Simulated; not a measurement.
# Sn4Gd4Ni4, PBE: a self-consistent calculation at fixed positions

Program: an electronic-structure code (development build), plane waves with its own PAW datasets. The cell is disordered. It was generated, and needn't be a real material.

## Input

Lengths are in Å, energies in eV and positions fractional. Keys for the starting density, mixing and convergence are left out.

```yaml
crystal:
  lattice:
    - [5.67097, -0.288084, 0.729043]
    - [0.752406, 6.161869, -0.45336]
    - [-0.13795, -0.650256, 7.356826]
  atoms:
    - { symbol: Sn, position: [0.704129, 0.004886, 0.762098] }
    - { symbol: Sn, position: [0.674549, 0.317616, 0.476687] }
    - { symbol: Sn, position: [0.282971, 0.21679, 0.362525] }
    - { symbol: Sn, position: [0.477747, 0.885027, 0.480192] }
    - { symbol: Gd, position: [0.917266, 0.932906, 0.253874] }
    - { symbol: Gd, position: [0.445825, 0.84019, 0.070171] }
    - { symbol: Gd, position: [0.806696, 0.467822, 0.827235] }
    - { symbol: Gd, position: [0.26671, 0.307195, 0.984879] }
    - { symbol: Ni, position: [0.616607, 0.463968, 0.196742] }
    - { symbol: Ni, position: [0.004894, 0.549327, 0.400166] }
    - { symbol: Ni, position: [0.320992, 0.548352, 0.651794] }
    - { symbol: Ni, position: [0.14394, 0.931058, 0.737412] }
kpoints:
  mp_grid: { grid: [3, 3, 3], shift: [0.5, 0.0, 0.0] }
magnetization:
  spin_polarized: false
scf:
  occupations: { method: fermi_dirac }
  lower_state_search: "off"
hamiltonian:
  pseudopotentials: { kind: paw }
  xc: pbe
basis:
  ecutwfc: 420
```

## Result

- Free energy: -84754.3557 eV per cell, -7062.8630 eV per atom (its zero depends on the PAW datasets)
- Energy extrapolated to zero smearing: -84752.7567 eV per cell
- Valence electrons: 200
- k-points at the start of the run: 14
- Spin: not polarised

Electrons near each atom are the smooth valence density's integral over a sphere (radii in Å: Sn 1.40, Gd 1.40, Ni 1.38). The spheres may overlap, only waves up to 11 Å⁻¹ are summed, and the values aren't ionic charges.

| Atom | Electrons |
|---|---|
| Sn 1 | 12.50 |
| Sn 2 | 12.73 |
| Sn 3 | 12.68 |
| Sn 4 | 12.58 |
| Gd 5 | 16.02 |
| Gd 6 | 16.08 |
| Gd 7 | 15.99 |
| Gd 8 | 15.95 |
| Ni 9 | 17.57 |
| Ni 10 | 17.46 |
| Ni 11 | 17.53 |
| Ni 12 | 17.50 |

Long-wave Fourier components of the smooth valence density, as its integral over the cell times exp(-iG·r), in electrons:

| h k l | d, Å | Re | Im |
|---|---|---|---|
| 0 0 1 | 7.233 | -13.8 | -2.79 |
| 0 1 0 | 6.122 | -12.6 | 0.03 |
| 1 0 0 | 5.670 | -12.9 | -7.17 |
| 0 1 -1 | 5.122 | 10.6 | -8.15 |
| 1 0 1 | 4.759 | 3.02 | 5.08 |
| 1 1 0 | 4.338 | 4.83 | -4.90 |
| 0 1 1 | 4.324 | 0.87 | 3.37 |
| 1 0 -1 | 4.215 | -19.8 | -3.35 |
| 1 -1 0 | 4.002 | -0.46 | -11.8 |
| 1 -1 1 | 3.841 | 10.2 | -13.1 |
| 1 1 -1 | 3.762 | -1.96 | -29.2 |
| 1 1 1 | 3.679 | -4.17 | -2.96 |
| 0 0 2 | 3.616 | -18.6 | 7.91 |
| 0 1 -2 | 3.375 | -31.6 | -7.92 |

This state isn't known to be the ground state.
